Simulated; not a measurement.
# Tb2Cl2O4H4, a composed functional: a self-consistent calculation at fixed positions

Program: an electronic-structure code (development build), plane waves with its own PAW datasets. The cell matches entry 4315693 of the Crystallography Open Database, at 1.018 times its volume per atom.

## Input

Lengths are in Å, energies in eV and positions fractional. Keys for the starting density, mixing and convergence are left out.

```yaml
crystal:
  lattice:
    - [6.18877038, 0.0, 0.0]
    - [0.0, 3.73112867, 0.0]
    - [-2.32178231, 0.0, 6.28400777]
  atoms:
    - { symbol: Tb, position: [0.29844, 0.25, 0.1233] }
    - { symbol: Tb, position: [0.70156, 0.75, 0.8767] }
    - { symbol: Cl, position: [0.2416, 0.75, 0.4347] }
    - { symbol: Cl, position: [0.7584, 0.25, 0.5653] }
    - { symbol: O, position: [0.1009, 0.75, 0.9135] }
    - { symbol: O, position: [0.8991, 0.25, 0.0865] }
    - { symbol: H, position: [0.1189, 0.75, 0.773] }
    - { symbol: H, position: [0.8811, 0.25, 0.227] }
    - { symbol: O, position: [0.5619, 0.75, 0.1646] }
    - { symbol: O, position: [0.4381, 0.25, 0.8354] }
    - { symbol: H, position: [0.687, 0.75, 0.3042] }
    - { symbol: H, position: [0.313, 0.25, 0.6958] }
kpoints:
  mp_grid: { grid: [3, 5, 3], shift: [0.0, 0.5, 0.5] }
magnetization:
  spin_polarized: false
scf:
  occupations: { method: fermi_dirac }
  lower_state_search: "off"
hamiltonian:
  pseudopotentials: { kind: paw }
  xc: { exchange: b88, correlation: pbe }
basis:
  ecutwfc: 420
```

## Result

- Free energy: -24455.1142 eV per cell, -2037.9262 eV per atom (its zero depends on the PAW datasets)
- Energy extrapolated to zero smearing: -24454.3505 eV per cell
- Valence electrons: 80
- k-points at the start of the run: 15
- Spin: not polarised

Electrons near each atom are the smooth valence density's integral over a sphere (radii in Å: Tb 1.40, Cl 1.28, O 0.95, H 0.66). The spheres may overlap, only waves up to 11 Å⁻¹ are summed, and the values aren't ionic charges.

| Atom | Electrons |
|---|---|
| Tb 1 | 16.75 |
| Tb 2 | 16.75 |
| Cl 3 | 6.24 |
| Cl 4 | 6.24 |
| O 5 | 5.84 |
| O 6 | 5.84 |
| H 7 | 1.00 |
| H 8 | 1.00 |
| O 9 | 5.84 |
| O 10 | 5.84 |
| H 11 | 1.01 |
| H 12 | 1.01 |

Long-wave Fourier components of the smooth valence density, as its integral over the cell times exp(-iG·r), in electrons:

| h k l | d, Å | Re | Im |
|---|---|---|---|
| 0 0 1 | 6.284 | 27.6 | 0.00 |
| 1 0 0 | 5.805 | -9.81 | 0.00 |
| 1 0 -1 | 5.271 | 11.5 | 0.00 |
| 1 0 1 | 3.676 | -16.7 | 0.00 |
| 1 0 -2 | 3.280 | 17.4 | 0.00 |
| 0 1 1 | 3.208 | -10.7 | 0.00 |
| 0 1 -1 | 3.208 | 10.7 | 0.00 |
| 0 0 2 | 3.142 | 3.76 | 0.00 |
| 1 1 0 | 3.139 | -13.6 | 0.00 |
| 1 -1 0 | 3.139 | 13.6 | 0.00 |
| 2 0 -1 | 3.071 | -9.64 | 0.00 |
| 1 1 -1 | 3.045 | -12.1 | 0.00 |
| 1 -1 -1 | 3.045 | 12.1 | 0.00 |
| 2 0 0 | 2.903 | -16.8 | 0.00 |

This state isn't known to be the ground state.
